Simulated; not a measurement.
# Ge, a composed functional: a self-consistent calculation at fixed positions

Program: an electronic-structure code (development build), plane waves with its own PAW datasets. The system is an isolated atom, molecule or cluster in a periodic box.

## Input

Lengths are in Å, energies in eV and positions fractional. Keys for the starting density, mixing and convergence are left out.

```yaml
crystal:
  lattice:
    - [9.164105, 0.0, 0.0]
    - [0.0, 10.554049, 0.0]
    - [0.0, 0.0, 10.434295]
  atoms:
    - { symbol: Ge, position: [0.742925, 0.404528, 0.659769] }
kpoints:
  mp_grid: { grid: [1, 1, 1], shift: [0.0, 0.0, 0.0] }
magnetization:
  spin_polarized: false
scf:
  occupations: { method: fermi_dirac }
  lower_state_search: "off"
hamiltonian:
  pseudopotentials: { kind: paw }
  xc: { exchange: r2scan, correlation: pbesol }
basis:
  ecutwfc: 500
```

## Result

- Free energy: -4303.2825 eV per cell, -4303.2825 eV per atom (its zero depends on the PAW datasets)
- Energy extrapolated to zero smearing: -4303.0916 eV per cell
- Valence electrons: 14
- k-points at the start of the run: 1
- Spin: not polarised

Electrons near each atom are the smooth valence density's integral over a sphere (radii in Å: Ge 1.40). The spheres may overlap, only waves up to 11 Å⁻¹ are summed, and the values aren't ionic charges.

| Atom | Electrons |
|---|---|
| Ge 1 | 12.31 |

Long-wave Fourier components of the smooth valence density, as its integral over the cell times exp(-iG·r), in electrons:

| h k l | d, Å | Re | Im |
|---|---|---|---|
| 0 1 0 | 10.554 | -11.1 | -7.58 |
| 0 0 1 | 10.434 | -7.20 | 11.3 |
| 1 0 0 | 9.164 | -0.59 | 13.2 |
| 0 1 1 | 7.420 | 11.9 | -5.07 |
| 0 1 -1 | 7.420 | -0.42 | 12.9 |
| 1 1 0 | 6.920 | 7.66 | -10.2 |
| 1 -1 0 | 6.920 | -6.73 | -10.8 |
| 1 0 1 | 6.886 | -10.4 | -7.32 |
| 1 0 -1 | 6.886 | 11.0 | -6.36 |
| 1 1 1 | 5.767 | 4.33 | 11.5 |
| 1 1 -1 | 5.767 | -12.3 | -0.95 |
| 1 -1 1 | 5.767 | 12.3 | 0.14 |
| 1 -1 -1 | 5.767 | -5.33 | 11.1 |
| 0 2 0 | 5.277 | 4.36 | 11.2 |

This state isn't known to be the ground state.
